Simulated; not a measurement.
# RuAlB2C4N2, PBE: a self-consistent calculation at fixed positions

Program: an electronic-structure code (development build), plane waves with its own PAW datasets. The cell is a stack of two films. It was generated, and needn't be a real material.

## Input

Lengths are in Å, energies in eV and positions fractional. Keys for the starting density, mixing and convergence are left out.

```yaml
crystal:
  lattice:
    - [2.763619, 0.083045, -0.061906]
    - [0.083432, 2.621526, 0.056861]
    - [-0.222585, 0.203496, 9.911626]
  atoms:
    - { symbol: Ru, position: [0.142942, 0.806346, 0.087335] }
    - { symbol: Al, position: [0.662061, 0.396547, 0.265715] }
    - { symbol: B, position: [0.291074, 0.183457, 0.415698] }
    - { symbol: B, position: [0.224586, 0.213146, 0.69678] }
    - { symbol: C, position: [0.241543, 0.640106, 0.632643] }
    - { symbol: C, position: [0.208878, 0.650864, 0.913034] }
    - { symbol: C, position: [0.776181, 0.675608, 0.571636] }
    - { symbol: C, position: [0.78591, 0.644053, 0.866921] }
    - { symbol: "N", position: [0.770856, 0.190398, 0.493795] }
    - { symbol: "N", position: [0.67033, 0.113491, 0.771793] }
kpoints:
  mp_grid: { grid: [6, 7, 2], shift: [0.0, 0.0, 0.0] }
magnetization:
  spin_polarized: false
scf:
  occupations: { method: fermi_dirac }
  lower_state_search: "off"
hamiltonian:
  pseudopotentials: { kind: paw }
  xc: pbe
basis:
  ecutwfc: 420
```

## Result

- Free energy: -8485.5032 eV per cell, -848.5503 eV per atom (its zero depends on the PAW datasets)
- Energy extrapolated to zero smearing: -8485.4497 eV per cell
- Valence electrons: 51
- k-points at the start of the run: 44
- Spin: not polarised

Electrons near each atom are the smooth valence density's integral over a sphere (radii in Å: Ru 1.40, Al 1.40, B 1.15, C 1.06, N 1.02). The spheres may overlap, only waves up to 11 Å⁻¹ are summed, and the values aren't ionic charges.

| Atom | Electrons |
|---|---|
| Ru 1 | 15.82 |
| Al 2 | 2.98 |
| B 3 | 3.62 |
| B 4 | 5.02 |
| C 5 | 5.18 |
| C 6 | 4.83 |
| C 7 | 4.80 |
| C 8 | 4.81 |
| N 9 | 5.52 |
| N 10 | 5.39 |

Long-wave Fourier components of the smooth valence density, as its integral over the cell times exp(-iG·r), in electrons:

| h k l | d, Å | Re | Im |
|---|---|---|---|
| 0 0 1 | 9.897 | 5.13 | 4.47 |
| 0 0 2 | 4.948 | 6.51 | -9.06 |
| 0 0 3 | 3.299 | -4.47 | -7.85 |
| 1 0 0 | 2.757 | 5.57 | -3.84 |
| 1 0 -1 | 2.689 | 9.53 | -4.83 |
| 1 0 1 | 2.625 | -0.30 | -10.3 |
| 0 1 0 | 2.616 | 2.02 | 7.40 |
| 0 1 1 | 2.557 | 3.45 | 8.09 |
| 0 1 -1 | 2.502 | -1.22 | 11.6 |
| 0 0 4 | 2.474 | -4.95 | -5.72 |
| 1 0 -2 | 2.458 | 10.9 | 2.66 |
| 1 0 2 | 2.362 | -2.57 | -5.97 |
| 0 1 2 | 2.356 | 6.61 | 2.49 |
| 0 1 -2 | 2.272 | -7.11 | 5.38 |

This state isn't known to be the ground state.
